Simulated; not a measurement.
# B6Th, PBE: a self-consistent calculation at fixed positions

Program: an electronic-structure code (development build), plane waves with its own PAW datasets. The cell matches entry 1511649 of the Crystallography Open Database, at 0.974 times its volume per atom.

## Input

Lengths are in Å, energies in eV and positions fractional. Keys for the starting density, mixing and convergence are left out.

```yaml
crystal:
  lattice:
    - [4.056936, 0.0, 0.0]
    - [0.0, 4.056936, 0.0]
    - [0.0, 0.0, 4.056936]
  atoms:
    - { symbol: B, position: [0.197, 0.5, 0.5] }
    - { symbol: B, position: [0.5, 0.197, 0.5] }
    - { symbol: B, position: [0.803, 0.5, 0.5] }
    - { symbol: B, position: [0.5, 0.803, 0.5] }
    - { symbol: B, position: [0.5, 0.5, 0.197] }
    - { symbol: B, position: [0.5, 0.5, 0.803] }
    - { symbol: Th, position: [0.0, 0.0, 0.0] }
kpoints:
  mp_grid: { grid: [5, 5, 5], shift: [0.0, 0.0, 0.0] }
magnetization:
  spin_polarized: false
scf:
  occupations: { method: fermi_dirac }
  lower_state_search: "off"
hamiltonian:
  pseudopotentials: { kind: paw }
  xc: pbe
basis:
  ecutwfc: 420
```

## Result

- Free energy: -14172.4995 eV per cell, -2024.6428 eV per atom (its zero depends on the PAW datasets)
- Energy extrapolated to zero smearing: -14172.4709 eV per cell
- Valence electrons: 30
- k-points at the start of the run: 10
- Spin: not polarised

Electrons near each atom are the smooth valence density's integral over a sphere (radii in Å: B 1.15, Th 1.40). The spheres may overlap, only waves up to 11 Å⁻¹ are summed, and the values aren't ionic charges.

| Atom | Electrons |
|---|---|
| B 1 | 3.76 |
| B 2 | 3.76 |
| B 3 | 3.76 |
| B 4 | 3.76 |
| B 5 | 3.76 |
| B 6 | 3.76 |
| Th 7 | 8.58 |

Long-wave Fourier components of the smooth valence density, as its integral over the cell times exp(-iG·r), in electrons:

| h k l | d, Å | Re | Im |
|---|---|---|---|
| 0 0 1 | 4.057 | -0.51 | 0.00 |
| 0 1 0 | 4.057 | -0.51 | 0.00 |
| 1 0 0 | 4.057 | -0.51 | 0.00 |
| 0 1 1 | 2.869 | 4.35 | 0.00 |
| 0 1 -1 | 2.869 | 4.35 | 0.00 |
| 1 0 1 | 2.869 | 4.35 | 0.00 |
| 1 0 -1 | 2.869 | 4.35 | 0.00 |
| 1 1 0 | 2.869 | 4.35 | 0.00 |
| 1 -1 0 | 2.869 | 4.35 | 0.00 |
| 1 1 1 | 2.342 | 3.88 | 0.00 |
| 1 1 -1 | 2.342 | 3.88 | 0.00 |
| 1 -1 1 | 2.342 | 3.88 | 0.00 |
| 1 -1 -1 | 2.342 | 3.88 | 0.00 |
| 0 0 2 | 2.029 | 2.63 | 0.00 |

This state isn't known to be the ground state.
